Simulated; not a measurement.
# FeRh3La, PBE: a self-consistent calculation at fixed positions

Program: an electronic-structure code (development build), plane waves with its own PAW datasets. The cell is a known structure type with other elements put in, at an estimated volume. It was generated, and needn't be a real material.

## Input

Lengths are in Å, energies in eV and positions fractional. Keys for the starting density, mixing and convergence are left out.

```yaml
crystal:
  lattice:
    - [4.20178, 0.0, 0.0]
    - [0.0, 4.20178, 0.0]
    - [0.0, 0.0, 4.20178]
  atoms:
    - { symbol: Fe, position: [0.5, 0.5, 0.5] }
    - { symbol: Rh, position: [0.5, 0.5, 0.0] }
    - { symbol: Rh, position: [0.0, 0.5, 0.5] }
    - { symbol: Rh, position: [0.5, 0.0, 0.5] }
    - { symbol: La, position: [0.0, 0.0, 0.0] }
kpoints:
  mp_grid: { grid: [4, 4, 4], shift: [0.0, 0.0, 0.0] }
magnetization:
  spin_polarized: false
scf:
  occupations: { method: fermi_dirac }
  lower_state_search: "off"
hamiltonian:
  pseudopotentials: { kind: paw }
  xc: pbe
basis:
  ecutwfc: 420
```

## Result

- Free energy: -29935.7999 eV per cell, -5987.1600 eV per atom (its zero depends on the PAW datasets)
- Energy extrapolated to zero smearing: -29935.6887 eV per cell
- Valence electrons: 78
- k-points at the start of the run: 10
- Spin: not polarised

Electrons near each atom are the smooth valence density's integral over a sphere (radii in Å: Fe 1.40, Rh 1.40, La 1.40). The spheres may overlap, only waves up to 11 Å⁻¹ are summed, and the values aren't ionic charges.

| Atom | Electrons |
|---|---|
| Fe 1 | 18.51 |
| Rh 2 | 16.89 |
| Rh 3 | 16.89 |
| Rh 4 | 16.89 |
| La 5 | 8.49 |

Long-wave Fourier components of the smooth valence density, as its integral over the cell times exp(-iG·r), in electrons:

| h k l | d, Å | Re | Im |
|---|---|---|---|
| 0 0 1 | 4.202 | -20.2 | 0.00 |
| 0 1 0 | 4.202 | -20.2 | 0.00 |
| 1 0 0 | 4.202 | -20.2 | 0.00 |
| 0 1 1 | 2.971 | 4.68 | 0.00 |
| 0 1 -1 | 2.971 | 4.68 | 0.00 |
| 1 0 1 | 2.971 | 4.68 | 0.00 |
| 1 0 -1 | 2.971 | 4.68 | 0.00 |
| 1 1 0 | 2.971 | 4.68 | 0.00 |
| 1 -1 0 | 2.971 | 4.68 | 0.00 |
| 1 1 1 | 2.426 | 18.7 | 0.00 |
| 1 1 -1 | 2.426 | 18.7 | 0.00 |
| 1 -1 1 | 2.426 | 18.7 | 0.00 |
| 1 -1 -1 | 2.426 | 18.7 | 0.00 |
| 0 0 2 | 2.101 | 32.0 | 0.00 |

This state isn't known to be the ground state.
